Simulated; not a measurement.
# Ga5HoCo, a composed functional: a self-consistent calculation at fixed positions

Program: an electronic-structure code (development build), plane waves with its own PAW datasets. The cell is a known structure type with other elements put in, at an estimated volume. It was generated, and needn't be a real material.

## Input

Lengths are in Å, energies in eV and positions fractional. Keys for the starting density, mixing and convergence are left out.

```yaml
crystal:
  lattice:
    - [4.299804, 0.0, 0.0]
    - [0.0, 4.299804, 0.0]
    - [0.0, 0.0, 6.829101]
  atoms:
    - { symbol: Ga, position: [0.0, 0.5, 0.3048] }
    - { symbol: Ga, position: [0.5, 0.0, 0.3048] }
    - { symbol: Ga, position: [0.0, 0.5, 0.6952] }
    - { symbol: Ga, position: [0.5, 0.0, 0.6952] }
    - { symbol: Ho, position: [0.0, 0.0, 0.0] }
    - { symbol: Co, position: [0.0, 0.0, 0.5] }
    - { symbol: Ga, position: [0.5, 0.5, 0.0] }
kpoints:
  mp_grid: { grid: [4, 4, 3], shift: [0.0, 0.0, 0.5] }
magnetization:
  spin_polarized: false
scf:
  occupations: { method: fermi_dirac, width: 0.0797 }
  lower_state_search: "off"
hamiltonian:
  pseudopotentials: { kind: paw }
  xc: { exchange: { b88: 0.59, rpw86: 0.41 }, correlation: lyp }
basis:
  ecutwfc: 420
```

## Result

- Free energy: -35504.5102 eV per cell, -5072.0729 eV per atom (its zero depends on the PAW datasets)
- Energy extrapolated to zero smearing: -35504.3024 eV per cell
- Valence electrons: 103
- k-points at the start of the run: 12
- Spin: not polarised

Electrons near each atom are the smooth valence density's integral over a sphere (radii in Å: Ga 1.40, Ho 1.40, Co 1.39). The spheres may overlap, only waves up to 11 Å⁻¹ are summed, and the values aren't ionic charges.

| Atom | Electrons |
|---|---|
| Ga 1 | 12.07 |
| Ga 2 | 12.07 |
| Ga 3 | 12.07 |
| Ga 4 | 12.07 |
| Ho 5 | 19.06 |
| Co 6 | 16.89 |
| Ga 7 | 11.97 |

Long-wave Fourier components of the smooth valence density, as its integral over the cell times exp(-iG·r), in electrons:

| h k l | d, Å | Re | Im |
|---|---|---|---|
| 0 0 1 | 6.829 | -1.16 | 0.00 |
| 0 1 0 | 4.300 | 20.5 | 0.00 |
| 1 0 0 | 4.300 | 20.5 | 0.00 |
| 0 1 1 | 3.639 | -8.60 | 0.00 |
| 0 1 -1 | 3.639 | -8.60 | 0.00 |
| 1 0 1 | 3.639 | -8.60 | 0.00 |
| 1 0 -1 | 3.639 | -8.60 | 0.00 |
| 0 0 2 | 3.415 | 7.98 | 0.00 |
| 1 1 0 | 3.040 | -1.14 | 0.00 |
| 1 -1 0 | 3.040 | -1.14 | 0.00 |
| 1 1 1 | 2.778 | 21.1 | 0.00 |
| 1 1 -1 | 2.778 | 21.1 | 0.00 |
| 1 -1 1 | 2.778 | 21.1 | 0.00 |
| 1 -1 -1 | 2.778 | 21.1 | 0.00 |

This state isn't known to be the ground state.
